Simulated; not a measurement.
# O8P2Ti2N, a composed functional: a self-consistent calculation at fixed positions

Program: an electronic-structure code (development build), plane waves with its own PAW datasets. The cell is a crystal's, with a point defect. It was generated, and needn't be a real material.

## Input

Lengths are in Å, energies in eV and positions fractional. Keys for the starting density, mixing and convergence are left out.

```yaml
crystal:
  lattice:
    - [2.632528, 4.146981, -0.089163]
    - [2.739096, -4.218356, 0.079418]
    - [0.011674, 0.13526, -6.683274]
  atoms:
    - { symbol: O, position: [0.684772, 0.739534, 0.752059] }
    - { symbol: O, position: [0.297694, 0.223079, 0.254764] }
    - { symbol: O, position: [0.770045, 0.700619, 0.257071] }
    - { symbol: O, position: [0.221564, 0.323666, 0.761386] }
    - { symbol: P, position: [0.35433, 0.655533, 0.741272] }
    - { symbol: P, position: [0.667383, 0.335882, 0.248213] }
    - { symbol: Ti, position: [0.993817, 0.99843, 0.983192] }
    - { symbol: Ti, position: [0.97665, 0.992641, 0.507158] }
    - { symbol: O, position: [0.253302, 0.767593, 0.956726] }
    - { symbol: O, position: [0.736509, 0.235091, 0.456773] }
    - { symbol: O, position: [0.752932, 0.247994, 0.051345] }
    - { symbol: O, position: [0.257601, 0.748505, 0.574949] }
    - { symbol: "N", position: [0.359838, 0.648955, 0.211918] }
kpoints:
  mp_grid: { grid: [4, 4, 3], shift: [0.0, 0.0, 0.5] }
magnetization:
  spin_polarized: false
scf:
  occupations: { method: fermi_dirac }
  lower_state_search: "off"
hamiltonian:
  pseudopotentials: { kind: paw }
  xc: { exchange: rpw86, correlation: pbe }
basis:
  ecutwfc: 420
```

## Result

- Free energy: -11552.5922 eV per cell, -888.6609 eV per atom (its zero depends on the PAW datasets)
- Energy extrapolated to zero smearing: -11552.4352 eV per cell
- Valence electrons: 87
- k-points at the start of the run: 26
- Spin: not polarised

Electrons near each atom are the smooth valence density's integral over a sphere (radii in Å: O 0.95, P 1.39, Ti 1.40, N 1.02). The spheres may overlap, only waves up to 11 Å⁻¹ are summed, and the values aren't ionic charges.

| Atom | Electrons |
|---|---|
| O 1 | 5.95 |
| O 2 | 5.75 |
| O 3 | 5.74 |
| O 4 | 5.92 |
| P 5 | 10.30 |
| P 6 | 8.56 |
| Ti 7 | 10.80 |
| Ti 8 | 10.73 |
| O 9 | 5.76 |
| O 10 | 5.81 |
| O 11 | 5.94 |
| O 12 | 6.04 |
| N 13 | 4.27 |

Long-wave Fourier components of the smooth valence density, as its integral over the cell times exp(-iG·r), in electrons:

| h k l | d, Å | Re | Im |
|---|---|---|---|
| 0 0 1 | 6.679 | 1.23 | -2.06 |
| 0 1 0 | 4.573 | 10.4 | 4.12 |
| 1 0 0 | 4.465 | 9.57 | -1.57 |
| 1 -1 0 | 4.179 | 11.9 | 5.57 |
| 0 1 -1 | 3.806 | 7.70 | -1.07 |
| 1 0 1 | 3.756 | 7.99 | 0.80 |
| 0 1 1 | 3.741 | -8.54 | 1.61 |
| 1 0 -1 | 3.670 | -7.50 | -5.13 |
| 1 -1 1 | 3.609 | -9.53 | 1.59 |
| 1 -1 -1 | 3.480 | 8.60 | -1.69 |
| 0 0 2 | 3.340 | 4.26 | -1.23 |
| 0 1 -2 | 2.721 | 17.0 | -4.85 |
| 1 0 2 | 2.707 | 15.6 | 5.99 |
| 1 1 0 | 2.685 | 18.9 | 0.39 |

This state isn't known to be the ground state.
